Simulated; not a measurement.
# MnO3Ca, r2SCAN: a self-consistent calculation at fixed positions

Program: an electronic-structure code (development build), plane waves with its own PAW datasets. The cell is a known structure type with other elements put in, at an estimated volume. It was generated, and needn't be a real material.

## Input

Lengths are in Å, energies in eV and positions fractional. Keys for the starting density, mixing and convergence are left out.

```yaml
crystal:
  lattice:
    - [3.87063056, 0.0, 0.0]
    - [0.0, 3.87063056, 0.0]
    - [0.0, 0.0, 3.87063056]
  atoms:
    - { symbol: Mn, position: [0.0, 0.0, 0.0], spin: 3.0 }
    - { symbol: O, position: [0.5, 0.0, 0.0] }
    - { symbol: O, position: [0.0, 0.5, 0.0] }
    - { symbol: O, position: [0.0, 0.0, 0.5] }
    - { symbol: Ca, position: [0.5, 0.5, 0.5] }
kpoints:
  mp_grid: { grid: [5, 5, 5], shift: [0.0, 0.0, 0.0] }
magnetization:
  spin_polarized: true
scf:
  occupations: { method: fermi_dirac, width: 0.0515 }
hamiltonian:
  pseudopotentials: { kind: paw }
  xc: r2scan
basis:
  ecutwfc: 500
```

## Result

- Free energy: -7436.0031 eV per cell, -1487.2006 eV per atom (its zero depends on the PAW datasets)
- Energy extrapolated to zero smearing: -7435.9973 eV per cell
- Valence electrons: 43
- k-points at the start of the run: 10
- Spin: collinear
- Total spin moment of the cell: about 3.2 μB

Electrons near each atom are the smooth valence density's integral over a sphere (radii in Å: Mn 1.40, O 0.95, Ca 1.40). The spheres may overlap, only waves up to 11 Å⁻¹ are summed, and the values aren't ionic charges. The spin moments are the program's own, from other spheres that don't overlap.

| Atom | Electrons | Spin moment, μB |
|---|---|---|
| Mn 1 | 15.38 | 2.62 |
| O 2 | 5.70 | 0.09 |
| O 3 | 5.70 | 0.09 |
| O 4 | 5.70 | 0.09 |
| Ca 5 | 8.29 | 0.00 |

Long-wave Fourier components of the smooth valence density, as its integral over the cell times exp(-iG·r), in electrons:

| h k l | d, Å | Re | Im |
|---|---|---|---|
| 0 0 1 | 3.871 | 9.95 | 0.00 |
| 0 1 0 | 3.871 | 9.95 | 0.00 |
| 1 0 0 | 3.871 | 9.95 | 0.00 |
| 0 1 1 | 2.737 | 10.5 | 0.00 |
| 0 1 -1 | 2.737 | 10.5 | 0.00 |
| 1 0 1 | 2.737 | 10.5 | 0.00 |
| 1 0 -1 | 2.737 | 10.5 | 0.00 |
| 1 1 0 | 2.737 | 10.5 | 0.00 |
| 1 -1 0 | 2.737 | 10.5 | 0.00 |
| 1 1 1 | 2.235 | -6.37 | 0.00 |
| 1 1 -1 | 2.235 | -6.37 | 0.00 |
| 1 -1 1 | 2.235 | -6.37 | 0.00 |
| 1 -1 -1 | 2.235 | -6.37 | 0.00 |
| 0 0 2 | 1.935 | 19.2 | 0.00 |

This state isn't known to be the ground state.
